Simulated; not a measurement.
# Tl3La, a composed functional: a self-consistent calculation at fixed positions

Program: an electronic-structure code (development build), plane waves with its own PAW datasets. The cell matches entry 1538104 of the Crystallography Open Database, at 0.994 times its volume per atom.

## Input

Lengths are in Å, energies in eV and positions fractional. Keys for the starting density, mixing and convergence are left out.

```yaml
crystal:
  lattice:
    - [4.789799, 0.0, 0.0]
    - [0.0, 4.789799, 0.0]
    - [0.0, 0.0, 4.789799]
  atoms:
    - { symbol: Tl, position: [0.0, 0.5, 0.5] }
    - { symbol: Tl, position: [0.5, 0.0, 0.5] }
    - { symbol: Tl, position: [0.5, 0.5, 0.0] }
    - { symbol: La, position: [0.0, 0.0, 0.0] }
kpoints:
  mp_grid: { grid: [4, 4, 4], shift: [0.0, 0.0, 0.0] }
magnetization:
  spin_polarized: false
scf:
  occupations: { method: fermi_dirac, width: 0.0239 }
  lower_state_search: "off"
hamiltonian:
  pseudopotentials: { kind: paw }
  xc: { exchange: { rpbe: 0.53, rpw86: 0.47 }, correlation: vwn5 }
basis:
  ecutwfc: 420
```

## Result

- Free energy: -41110.9285 eV per cell, -10277.7321 eV per atom (its zero depends on the PAW datasets)
- Energy extrapolated to zero smearing: -41110.9239 eV per cell
- Valence electrons: 50
- k-points at the start of the run: 10
- Spin: not polarised

Electrons near each atom are the smooth valence density's integral over a sphere (radii in Å: Tl 1.40, La 1.40). The spheres may overlap, only waves up to 11 Å⁻¹ are summed, and the values aren't ionic charges.

| Atom | Electrons |
|---|---|
| Tl 1 | 11.40 |
| Tl 2 | 11.40 |
| Tl 3 | 11.40 |
| La 4 | 8.28 |

Long-wave Fourier components of the smooth valence density, as its integral over the cell times exp(-iG·r), in electrons:

| h k l | d, Å | Re | Im |
|---|---|---|---|
| 0 0 1 | 4.790 | -2.84 | 0.00 |
| 0 1 0 | 4.790 | -2.84 | 0.00 |
| 1 0 0 | 4.790 | -2.84 | 0.00 |
| 0 1 1 | 3.387 | -3.07 | 0.00 |
| 0 1 -1 | 3.387 | -3.07 | 0.00 |
| 1 0 1 | 3.387 | -3.07 | 0.00 |
| 1 0 -1 | 3.387 | -3.07 | 0.00 |
| 1 1 0 | 3.387 | -3.07 | 0.00 |
| 1 -1 0 | 3.387 | -3.07 | 0.00 |
| 1 1 1 | 2.765 | 22.3 | 0.00 |
| 1 1 -1 | 2.765 | 22.3 | 0.00 |
| 1 -1 1 | 2.765 | 22.3 | 0.00 |
| 1 -1 -1 | 2.765 | 22.3 | 0.00 |
| 0 0 2 | 2.395 | 18.0 | 0.00 |

This state isn't known to be the ground state.
